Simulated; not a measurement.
# F6Rh2, PBEsol with spin-orbit coupling: a self-consistent calculation at fixed positions

Program: an electronic-structure code (development build), plane waves with its own PAW datasets. The cell matches entry 2310599 of the Crystallography Open Database, at 1.041 times its volume per atom.

## Input

Lengths are in Å, energies in eV and positions fractional. Keys for the starting density, mixing and convergence are left out.

```yaml
crystal:
  lattice:
    - [2.258977, -1.616079, -4.085588]
    - [0.0, 2.777524, -4.085588]
    - [3.143189, 1.616079, 4.085588]
  atoms:
    - { symbol: F, position: [0.917, 0.583, 0.75] }
    - { symbol: F, position: [0.25, 0.917, 0.75] }
    - { symbol: F, position: [0.583, 0.25, 0.75] }
    - { symbol: F, position: [0.083, 0.417, 0.25] }
    - { symbol: F, position: [0.75, 0.083, 0.25] }
    - { symbol: F, position: [0.417, 0.75, 0.25] }
    - { symbol: Rh, position: [0.0, 0.0, 0.0], spin: 1, spin_axis: [0.58184, 0.29915, 0.75629] }
    - { symbol: Rh, position: [0.5, 0.5, 0.5], spin: 1, spin_axis: [0.58184, 0.29915, 0.75629] }
kpoints:
  mp_grid: { grid: [5, 5, 4], shift: [0.0, 0.0, 0.0] }
magnetization:
  noncollinear: true
  spin_orbit: true
scf:
  occupations: { method: fermi_dirac }
hamiltonian:
  pseudopotentials: { kind: paw_fr }
  xc: pbesol
basis:
  ecutwfc: 420
```

## Result

- Free energy: -17479.0180 eV per cell, -2184.8773 eV per atom (its zero depends on the PAW datasets)
- Energy extrapolated to zero smearing: -17479.0114 eV per cell
- Valence electrons: 76
- k-points at the start of the run: 51
- Spin: spinor wavefunctions, with every site's spin moment under 0.01 μB

Electrons near each atom are the smooth valence density's integral over a sphere (radii in Å: F 0.96, Rh 1.40). The spheres may overlap, only waves up to 11 Å⁻¹ are summed, and the values aren't ionic charges.

| Atom | Electrons |
|---|---|
| F 1 | 6.68 |
| F 2 | 6.68 |
| F 3 | 6.68 |
| F 4 | 6.68 |
| F 5 | 6.68 |
| F 6 | 6.68 |
| Rh 7 | 16.42 |
| Rh 8 | 16.42 |

Long-wave Fourier components of the smooth valence density, as its integral over the cell times exp(-iG·r), in electrons:

| h k l | d, Å | Re | Im |
|---|---|---|---|
| 1 0 -1 | 3.634 | 23.8 | 0.00 |
| 0 1 -1 | 3.634 | 23.8 | 0.00 |
| 1 1 0 | 3.634 | 23.8 | 0.00 |
| 1 0 1 | 2.681 | 19.1 | 0.00 |
| 0 1 1 | 2.681 | 19.1 | 0.00 |
| 1 1 -2 | 2.681 | 19.1 | 0.00 |
| 1 -1 0 | 2.470 | 3.29 | 0.00 |
| 2 1 -1 | 2.470 | 3.29 | 0.00 |
| 1 2 -1 | 2.470 | 3.29 | 0.00 |
| 0 0 2 | 2.294 | -10.7 | 0.00 |
| 1 -1 -1 | 2.175 | -22.2 | 0.00 |
| 1 -1 1 | 2.175 | 22.2 | 0.00 |
| 2 1 0 | 2.175 | -22.2 | 0.00 |
| 2 1 -2 | 2.175 | 22.2 | 0.00 |

This state isn't known to be the ground state.
